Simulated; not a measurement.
# I2Ir2Cl2, a composed functional: a self-consistent calculation at fixed positions

Program: an electronic-structure code (development build), plane waves with its own PAW datasets. The cell is a known structure type with other elements put in, at an estimated volume. It was generated, and needn't be a real material.

## Input

Lengths are in Å, energies in eV and positions fractional. Keys for the starting density, mixing and convergence are left out.

```yaml
crystal:
  lattice:
    - [4.164386, 0.0, 0.0]
    - [0.0, 3.609134, 0.0]
    - [0.0, 0.0, 8.277549]
  atoms:
    - { symbol: I, position: [0.0, 0.5, 0.121] }
    - { symbol: I, position: [0.5, 0.0, 0.879] }
    - { symbol: Ir, position: [0.0, 0.0, 0.97], spin: 1.0 }
    - { symbol: Ir, position: [0.5, 0.5, 0.03], spin: 1.0 }
    - { symbol: Cl, position: [0.0, 0.0, 0.345] }
    - { symbol: Cl, position: [0.5, 0.5, 0.655] }
kpoints:
  mp_grid: { grid: [4, 5, 2], shift: [0.5, 0.5, 0.0] }
magnetization:
  spin_polarized: true
scf:
  occupations: { method: fermi_dirac }
hamiltonian:
  pseudopotentials: { kind: paw }
  xc: { exchange: r2scan, correlation: pbe }
basis:
  ecutwfc: 500
```

## Result

- Free energy: -41097.6618 eV per cell, -6849.6103 eV per atom (its zero depends on the PAW datasets)
- Energy extrapolated to zero smearing: -41097.6300 eV per cell
- Valence electrons: 82
- k-points at the start of the run: 12
- Spin: collinear, with every site's spin moment under 0.01 μB

Electrons near each atom are the smooth valence density's integral over a sphere (radii in Å: I 1.40, Ir 1.40, Cl 1.28). The spheres may overlap, only waves up to 11 Å⁻¹ are summed, and the values aren't ionic charges.

| Atom | Electrons |
|---|---|
| I 1 | 16.73 |
| I 2 | 16.73 |
| Ir 3 | 17.80 |
| Ir 4 | 17.80 |
| Cl 5 | 6.32 |
| Cl 6 | 6.32 |

Long-wave Fourier components of the smooth valence density, as its integral over the cell times exp(-iG·r), in electrons:

| h k l | d, Å | Re | Im |
|---|---|---|---|
| 0 0 1 | 8.277 | 46.1 | 0.00 |
| 0 0 2 | 4.139 | 21.4 | 0.00 |
| 1 0 1 | 3.720 | 0.00 | -19.1 |
| 1 0 -1 | 3.720 | 0.00 | 19.1 |
| 0 1 1 | 3.308 | 0.00 | 12.3 |
| 0 1 -1 | 3.308 | 0.00 | -12.3 |
| 1 0 2 | 2.936 | 0.00 | -6.19 |
| 1 0 -2 | 2.936 | 0.00 | 6.19 |
| 0 0 3 | 2.759 | 9.76 | 0.00 |
| 1 1 0 | 2.727 | 6.02 | 0.00 |
| 1 -1 0 | 2.727 | 6.02 | 0.00 |
| 0 1 2 | 2.720 | 0.00 | 30.7 |
| 0 1 -2 | 2.720 | 0.00 | -30.7 |
| 1 1 1 | 2.590 | 1.25 | 0.00 |

This state isn't known to be the ground state.
